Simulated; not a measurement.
# Ru2HoGe2, PBE: a self-consistent calculation at fixed positions

Program: an electronic-structure code (development build), plane waves with its own PAW datasets. The cell is a known structure type with other elements put in, then strained and with its atoms displaced. It was generated, and needn't be a real material.

## Input

Lengths are in Å, energies in eV and positions fractional. Keys for the starting density, mixing and convergence are left out.

```yaml
crystal:
  lattice:
    - [0.07117, 4.376271, 0.12291]
    - [4.294458, 0.07117, -0.104117]
    - [2.304654, 2.079889, -4.919377]
  atoms:
    - { symbol: Ru, position: [0.734341, 0.207533, 0.515144] }
    - { symbol: Ru, position: [0.198351, 0.755067, 0.503806] }
    - { symbol: Ho, position: [0.976692, 0.04315, 0.997323] }
    - { symbol: Ge, position: [0.366207, 0.44153, 0.257845] }
    - { symbol: Ge, position: [0.616523, 0.621913, 0.752494] }
kpoints:
  mp_grid: { grid: [5, 5, 4], shift: [0.0, 0.0, 0.5] }
magnetization:
  spin_polarized: false
scf:
  occupations: { method: fermi_dirac }
  lower_state_search: "off"
hamiltonian:
  pseudopotentials: { kind: paw }
  xc: pbe
basis:
  ecutwfc: 420
```

## Result

- Free energy: -31666.3458 eV per cell, -6333.2692 eV per atom (its zero depends on the PAW datasets)
- Energy extrapolated to zero smearing: -31665.9588 eV per cell
- Valence electrons: 81
- k-points at the start of the run: 50
- Spin: not polarised

Electrons near each atom are the smooth valence density's integral over a sphere (radii in Å: Ru 1.40, Ho 1.40, Ge 1.40). The spheres may overlap, only waves up to 11 Å⁻¹ are summed, and the values aren't ionic charges.

| Atom | Electrons |
|---|---|
| Ru 1 | 15.27 |
| Ru 2 | 15.30 |
| Ho 3 | 18.91 |
| Ge 4 | 13.38 |
| Ge 5 | 13.49 |

Long-wave Fourier components of the smooth valence density, as the integral over the cell of the density times exp(-iG·r), in electrons:

| h k l | d, Å | Re | Im |
|---|---|---|---|
| 0 0 1 | 4.918 | -9.34 | 1.88 |
| 1 0 0 | 4.082 | 2.80 | 2.07 |
| 0 1 1 | 4.006 | 1.45 | -1.54 |
| 1 0 1 | 3.909 | -3.21 | 1.70 |
| 0 1 0 | 3.861 | 0.47 | -0.16 |
| 1 1 1 | 3.115 | 13.4 | -10.3 |
| 1 -1 0 | 3.008 | 12.1 | 8.55 |
| 1 0 -1 | 2.699 | 24.2 | 2.41 |
| 0 1 2 | 2.670 | 28.4 | -6.99 |
| 1 -1 -1 | 2.657 | 23.9 | 6.18 |
| 1 1 0 | 2.638 | 32.0 | 3.44 |
| 1 1 2 | 2.626 | 24.4 | 3.40 |
| 1 0 2 | 2.552 | 27.5 | 2.28 |
| 0 1 -1 | 2.544 | 18.0 | -5.54 |

This state isn't known to be the ground state. Spin polarisation was switched off, and a magnetic state may lie much lower.
